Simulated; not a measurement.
# V2Mg2O8Li2, r2SCAN: a self-consistent calculation at fixed positions

Program: an electronic-structure code (development build), plane waves with its own PAW datasets. The cell is disordered. It was generated, and needn't be a real material.

## Input

Lengths are in Å, energies in eV and positions fractional. Keys for the starting density, mixing and convergence are left out.

```yaml
crystal:
  lattice:
    - [5.42518, -0.715718, -0.040028]
    - [-0.59614, 6.249722, 0.200105]
    - [-0.081331, -0.404166, 4.588346]
  atoms:
    - { symbol: V, position: [0.295671, 0.366971, 0.291802] }
    - { symbol: V, position: [0.921605, 0.672996, 0.452271] }
    - { symbol: Mg, position: [0.639435, 0.987179, 0.648312] }
    - { symbol: Mg, position: [0.516906, 0.56986, 0.812216] }
    - { symbol: O, position: [0.275298, 0.94438, 0.412264] }
    - { symbol: O, position: [0.134481, 0.629588, 0.034527] }
    - { symbol: O, position: [0.997429, 0.035696, 0.350061] }
    - { symbol: O, position: [0.263263, 0.795559, 0.761719] }
    - { symbol: O, position: [0.887095, 0.753438, 0.978719] }
    - { symbol: O, position: [0.670724, 0.884201, 0.184284] }
    - { symbol: O, position: [0.114661, 0.454464, 0.710322] }
    - { symbol: O, position: [0.678513, 0.300883, 0.416018] }
    - { symbol: Li, position: [0.096772, 0.06431, 0.868717] }
    - { symbol: Li, position: [0.821996, 0.334302, 0.991675] }
kpoints:
  mp_grid: { grid: [4, 3, 4], shift: [0.0, 0.0, 0.5] }
magnetization:
  spin_polarized: false
scf:
  occupations: { method: fermi_dirac, width: 0.0392 }
  lower_state_search: "off"
hamiltonian:
  pseudopotentials: { kind: paw }
  xc: r2scan
basis:
  ecutwfc: 500
```

## Result

- Free energy: -14627.3593 eV per cell, -1044.8114 eV per atom (its zero depends on the PAW datasets)
- Energy extrapolated to zero smearing: -14627.3333 eV per cell
- Valence electrons: 100
- k-points at the start of the run: 24
- Spin: not polarised

Electrons near each atom are the smooth valence density's integral over a sphere (radii in Å: V 1.40, Mg 1.40, O 0.95, Li 1.40). The spheres may overlap, only waves up to 11 Å⁻¹ are summed, and the values aren't ionic charges.

| Atom | Electrons |
|---|---|
| V 1 | 11.73 |
| V 2 | 11.83 |
| Mg 3 | 9.02 |
| Mg 4 | 9.19 |
| O 5 | 5.47 |
| O 6 | 5.53 |
| O 7 | 5.47 |
| O 8 | 5.55 |
| O 9 | 5.54 |
| O 10 | 5.47 |
| O 11 | 5.57 |
| O 12 | 5.52 |
| Li 13 | 2.90 |
| Li 14 | 2.92 |

Long-wave Fourier components of the smooth valence density, as its integral over the cell times exp(-iG·r), in electrons:

| h k l | d, Å | Re | Im |
|---|---|---|---|
| 0 1 0 | 6.111 | -5.45 | 15.4 |
| 1 0 0 | 5.331 | 6.34 | -2.18 |
| 0 0 1 | 4.599 | -11.4 | -1.75 |
| 1 -1 0 | 4.559 | 2.61 | 0.77 |
| 0 1 -1 | 3.782 | 2.90 | 9.19 |
| 1 1 0 | 3.632 | -5.73 | 16.3 |
| 0 1 1 | 3.575 | -16.4 | 3.00 |
| 1 0 -1 | 3.528 | 0.81 | 4.49 |
| 1 0 1 | 3.438 | -1.94 | -8.83 |
| 1 -1 1 | 3.272 | -2.75 | -3.02 |
| 1 -1 -1 | 3.204 | 10.6 | 17.4 |
| 0 2 0 | 3.055 | 6.04 | 6.40 |
| 1 -2 0 | 2.954 | -13.6 | 5.94 |
| 1 1 -1 | 2.926 | -2.97 | -7.71 |

This state isn't known to be the ground state.
